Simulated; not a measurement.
# Sc4Pd4, r2SCAN: a self-consistent calculation at fixed positions

Program: an electronic-structure code (development build), plane waves with its own PAW datasets. The cell is a slab in vacuum. It was generated, and needn't be a real material.

## Input

Lengths are in Å, energies in eV and positions fractional. Keys for the starting density, mixing and convergence are left out.

```yaml
crystal:
  lattice:
    - [3.185435, 0.0, 0.0]
    - [0.017148, -3.192619, 0.0]
    - [0.0, 0.0, 28.29803641]
  atoms:
    - { symbol: Sc, position: [0.424081, 0.45309, 0.36446716] }
    - { symbol: Sc, position: [0.53856, 0.460569, 0.48344973] }
    - { symbol: Sc, position: [0.598869, 0.501396, 0.59083716] }
    - { symbol: Sc, position: [0.506509, 0.552636, 0.6996258] }
    - { symbol: Pd, position: [0.060513, 0.966436, 0.3003742] }
    - { symbol: Pd, position: [0.027088, 0.015109, 0.42391611] }
    - { symbol: Pd, position: [0.992129, 0.970864, 0.52612787] }
    - { symbol: Pd, position: [0.987043, 0.972124, 0.65583158] }
kpoints:
  mp_grid: { grid: [6, 6, 1], shift: [0.0, 0.0, 0.0] }
magnetization:
  spin_polarized: false
scf:
  occupations: { method: fermi_dirac }
  lower_state_search: "off"
hamiltonian:
  pseudopotentials: { kind: paw }
  xc: r2scan
efield:
  axis: 3
  dipole_correction: true
  amplitude: -0.3
basis:
  ecutwfc: 500
```

## Result

- Free energy: -36508.8041 eV per cell, -4563.6005 eV per atom (its zero depends on the PAW datasets)
- Energy extrapolated to zero smearing: -36508.7239 eV per cell
- Valence electrons: 116
- k-points at the start of the run: 20
- Spin: not polarised

Electrons near each atom are the smooth valence density's integral over a sphere (radii in Å: Sc 1.40, Pd 1.40). The spheres may overlap, only waves up to 11 Å⁻¹ are summed, and the values aren't ionic charges.

| Atom | Electrons |
|---|---|
| Sc 1 | 9.62 |
| Sc 2 | 9.97 |
| Sc 3 | 9.62 |
| Sc 4 | 9.80 |
| Pd 5 | 17.13 |
| Pd 6 | 17.51 |
| Pd 7 | 17.68 |
| Pd 8 | 17.67 |

Long-wave Fourier components of the smooth valence density, as its integral over the cell times exp(-iG·r), in electrons:

| h k l | d, Å | Re | Im |
|---|---|---|---|
| 0 0 1 | 28.298 | -79.7 | -0.52 |
| 0 0 2 | 14.149 | 10.9 | -0.40 |
| 0 0 3 | 9.433 | 21.8 | -0.06 |
| 0 0 4 | 7.074 | -3.28 | 4.61 |
| 0 0 5 | 5.660 | -22.2 | -8.53 |
| 0 0 6 | 4.716 | 17.4 | 3.21 |
| 0 0 7 | 4.043 | 5.52 | 11.0 |
| 0 0 8 | 3.537 | -13.5 | -21.4 |
| 0 1 0 | 3.193 | 22.8 | 4.40 |
| 1 0 0 | 3.185 | 23.7 | -2.29 |
| 0 1 1 | 3.172 | -19.0 | -9.91 |
| 0 1 -1 | 3.172 | -11.1 | 7.91 |
| 1 0 1 | 3.165 | -26.8 | -8.93 |
| 1 0 -1 | 3.165 | -5.55 | 7.27 |

This state isn't known to be the ground state.
